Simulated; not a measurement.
# Hg2La, revPBE: a self-consistent calculation at fixed positions

Program: an electronic-structure code (development build), plane waves with its own PAW datasets. The cell is a known structure type with other elements put in, then strained and with its atoms displaced. It was generated, and needn't be a real material.

## Input

Lengths are in Å, energies in eV and positions fractional. Keys for the starting density, mixing and convergence are left out.

```yaml
crystal:
  lattice:
    - [2.417744, 4.508629, -0.064405]
    - [-2.58977, 4.607948, 0.002966]
    - [-0.043569, -0.02294, 3.384829]
  atoms:
    - { symbol: Hg, position: [0.355844, 0.327764, 0.478956] }
    - { symbol: Hg, position: [0.655848, 0.670216, 0.50435] }
    - { symbol: La, position: [0.009137, 0.005601, 0.01118] }
kpoints:
  mp_grid: { grid: [4, 4, 5], shift: [0.0, 0.5, 0.5] }
magnetization:
  spin_polarized: false
scf:
  occupations: { method: fermi_dirac }
  lower_state_search: "off"
hamiltonian:
  pseudopotentials: { kind: paw }
  xc: revpbe
basis:
  ecutwfc: 420
```

## Result

- Free energy: -33905.9137 eV per cell, -11301.9712 eV per atom (its zero depends on the PAW datasets)
- Energy extrapolated to zero smearing: -33905.8735 eV per cell
- Valence electrons: 51
- k-points at the start of the run: 40
- Spin: not polarised

Electrons near each atom are the smooth valence density's integral over a sphere (radii in Å: Hg 1.40, La 1.40). The spheres may overlap, only waves up to 11 Å⁻¹ are summed, and the values aren't ionic charges.

| Atom | Electrons |
|---|---|
| Hg 1 | 18.64 |
| Hg 2 | 18.64 |
| La 3 | 8.26 |

Long-wave Fourier components of the smooth valence density, as its integral over the cell times exp(-iG·r), in electrons:

| h k l | d, Å | Re | Im |
|---|---|---|---|
| 1 1 0 | 4.555 | -7.18 | -0.21 |
| 0 1 0 | 4.460 | -8.52 | -0.33 |
| 1 0 0 | 4.315 | -12.0 | 0.31 |
| 0 0 1 | 3.384 | -22.6 | -1.78 |
| 1 1 -1 | 2.735 | 11.5 | -0.75 |
| 0 1 1 | 2.718 | 12.4 | 0.20 |
| 1 0 -1 | 2.702 | 17.9 | -1.27 |
| 1 1 1 | 2.698 | 14.5 | -0.27 |
| 0 1 -1 | 2.674 | 15.3 | -0.45 |
| 1 2 0 | 2.642 | 25.3 | -0.94 |
| 1 0 1 | 2.625 | 14.5 | -0.20 |
| 2 1 0 | 2.552 | 23.8 | -1.84 |
| 1 -1 0 | 2.502 | 23.4 | -0.95 |
| 2 2 0 | 2.278 | -9.42 | 0.29 |

This state isn't known to be the ground state.
